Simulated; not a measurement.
# Nb3SB8Co4, RPBE: a self-consistent calculation at fixed positions

Program: an electronic-structure code (development build), plane waves with its own PAW datasets. The cell is a crystal's, with a point defect. It was generated, and needn't be a real material.

## Input

Lengths are in Å, energies in eV and positions fractional. Keys for the starting density, mixing and convergence are left out.

```yaml
crystal:
  lattice:
    - [6.151994, -0.002137, 0.023733]
    - [-0.001103, 3.088463, -0.025187]
    - [0.032189, -0.066169, 8.308152]
  atoms:
    - { symbol: Nb, position: [0.114249, 0.218913, 0.127345] }
    - { symbol: S, position: [0.367832, 0.72753, 0.611997] }
    - { symbol: Nb, position: [0.668085, 0.227019, 0.363683] }
    - { symbol: Nb, position: [0.86451, 0.742898, 0.870526] }
    - { symbol: B, position: [0.166376, 0.218308, 0.782135] }
    - { symbol: B, position: [0.313641, 0.758142, 0.337977] }
    - { symbol: B, position: [0.677619, 0.217238, 0.69694] }
    - { symbol: B, position: [0.838529, 0.725177, 0.185916] }
    - { symbol: B, position: [0.23239, 0.194666, 0.40091] }
    - { symbol: B, position: [0.251584, 0.78237, 0.91543] }
    - { symbol: B, position: [0.751348, 0.244272, 0.088624] }
    - { symbol: B, position: [0.75461, 0.806994, 0.588418] }
    - { symbol: Co, position: [0.958764, 0.255699, 0.611415] }
    - { symbol: Co, position: [0.518012, 0.706433, 0.12529] }
    - { symbol: Co, position: [0.46278, 0.243384, 0.888123] }
    - { symbol: Co, position: [0.997804, 0.748421, 0.371454] }
kpoints:
  mp_grid: { grid: [3, 6, 2], shift: [0.0, 0.5, 0.5] }
magnetization:
  spin_polarized: false
scf:
  occupations: { method: fermi_dirac }
  lower_state_search: "off"
hamiltonian:
  pseudopotentials: { kind: paw }
  xc: rpbe
total_charge: -1
basis:
  ecutwfc: 420
```

## Result

- Free energy: -36346.9233 eV per cell, -2271.6827 eV per atom (its zero depends on the PAW datasets)
- Energy extrapolated to zero smearing: -36346.7628 eV per cell
- Valence electrons: 138
- k-points at the start of the run: 18
- Spin: not polarised

Electrons near each atom are the smooth valence density's integral over a sphere (radii in Å: Nb 1.40, S 1.32, B 1.15, Co 1.39). The spheres may overlap, only waves up to 11 Å⁻¹ are summed, and the values aren't ionic charges.

| Atom | Electrons |
|---|---|
| Nb 1 | 11.71 |
| S 2 | 5.26 |
| Nb 3 | 11.71 |
| Nb 4 | 11.62 |
| B 5 | 3.10 |
| B 6 | 3.43 |
| B 7 | 3.38 |
| B 8 | 3.66 |
| B 9 | 3.35 |
| B 10 | 3.17 |
| B 11 | 3.33 |
| B 12 | 3.45 |
| Co 13 | 17.85 |
| Co 14 | 17.37 |
| Co 15 | 17.43 |
| Co 16 | 17.96 |

Long-wave Fourier components of the smooth valence density, as its integral over the cell times exp(-iG·r), in electrons:

| h k l | d, Å | Re | Im |
|---|---|---|---|
| 0 0 1 | 8.307 | 4.20 | -7.45 |
| 1 0 0 | 6.152 | 7.69 | 9.30 |
| 1 0 1 | 4.962 | -27.5 | -6.07 |
| 1 0 -1 | 4.926 | -26.3 | -7.08 |
| 0 0 2 | 4.154 | 0.20 | 5.15 |
| 1 0 2 | 3.455 | -3.38 | -3.27 |
| 1 0 -2 | 3.430 | 0.98 | 0.20 |
| 0 1 0 | 3.088 | 0.11 | -4.53 |
| 2 0 0 | 3.076 | 35.0 | 6.17 |
| 0 1 -1 | 2.910 | -21.8 | 0.99 |
| 2 0 1 | 2.892 | -17.6 | -2.85 |
| 0 1 1 | 2.880 | 17.9 | 3.43 |
| 2 0 -1 | 2.877 | 23.5 | 1.64 |
| 0 0 3 | 2.769 | -1.66 | 1.46 |

This state isn't known to be the ground state.
